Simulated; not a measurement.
# SnPd3, revPBE: a self-consistent calculation at fixed positions

Program: an electronic-structure code (development build), plane waves with its own PAW datasets. The cell is a known structure type with other elements put in, at an estimated volume. It was generated, and needn't be a real material.

## Input

Lengths are in Å, energies in eV and positions fractional. Keys for the starting density, mixing and convergence are left out.

```yaml
crystal:
  lattice:
    - [3.902392, 0.0, 0.0]
    - [0.0, 3.902392, 0.0]
    - [0.0, 0.0, 3.902392]
  atoms:
    - { symbol: Sn, position: [0.0, 0.0, 0.0] }
    - { symbol: Pd, position: [0.0, 0.5, 0.5] }
    - { symbol: Pd, position: [0.5, 0.0, 0.5] }
    - { symbol: Pd, position: [0.5, 0.5, 0.0] }
kpoints:
  mp_grid: { grid: [5, 5, 5], shift: [0.0, 0.0, 0.0] }
magnetization:
  spin_polarized: false
scf:
  occupations: { method: fermi_dirac, width: 0.032 }
  lower_state_search: "off"
hamiltonian:
  pseudopotentials: { kind: paw }
  xc: revpbe
basis:
  ecutwfc: 420
```

## Result

- Free energy: -26966.7905 eV per cell, -6741.6976 eV per atom (its zero depends on the PAW datasets)
- Energy extrapolated to zero smearing: -26966.7850 eV per cell
- Valence electrons: 68
- k-points at the start of the run: 10
- Spin: not polarised

Electrons near each atom are the smooth valence density's integral over a sphere (radii in Å: Sn 1.40, Pd 1.40). The spheres may overlap, only waves up to 11 Å⁻¹ are summed, and the values aren't ionic charges.

| Atom | Electrons |
|---|---|
| Sn 1 | 12.49 |
| Pd 2 | 17.54 |
| Pd 3 | 17.54 |
| Pd 4 | 17.54 |

Long-wave Fourier components of the smooth valence density, as its integral over the cell times exp(-iG·r), in electrons:

| h k l | d, Å | Re | Im |
|---|---|---|---|
| 0 0 1 | 3.902 | -3.98 | 0.00 |
| 0 1 0 | 3.902 | -3.98 | 0.00 |
| 1 0 0 | 3.902 | -3.98 | 0.00 |
| 0 1 1 | 2.759 | -3.33 | 0.00 |
| 0 1 -1 | 2.759 | -3.33 | 0.00 |
| 1 0 1 | 2.759 | -3.33 | 0.00 |
| 1 0 -1 | 2.759 | -3.33 | 0.00 |
| 1 1 0 | 2.759 | -3.33 | 0.00 |
| 1 -1 0 | 2.759 | -3.33 | 0.00 |
| 1 1 1 | 2.253 | 32.2 | 0.00 |
| 1 1 -1 | 2.253 | 32.2 | 0.00 |
| 1 -1 1 | 2.253 | 32.2 | 0.00 |
| 1 -1 -1 | 2.253 | 32.2 | 0.00 |
| 0 0 2 | 1.951 | 26.4 | 0.00 |

This state isn't known to be the ground state.
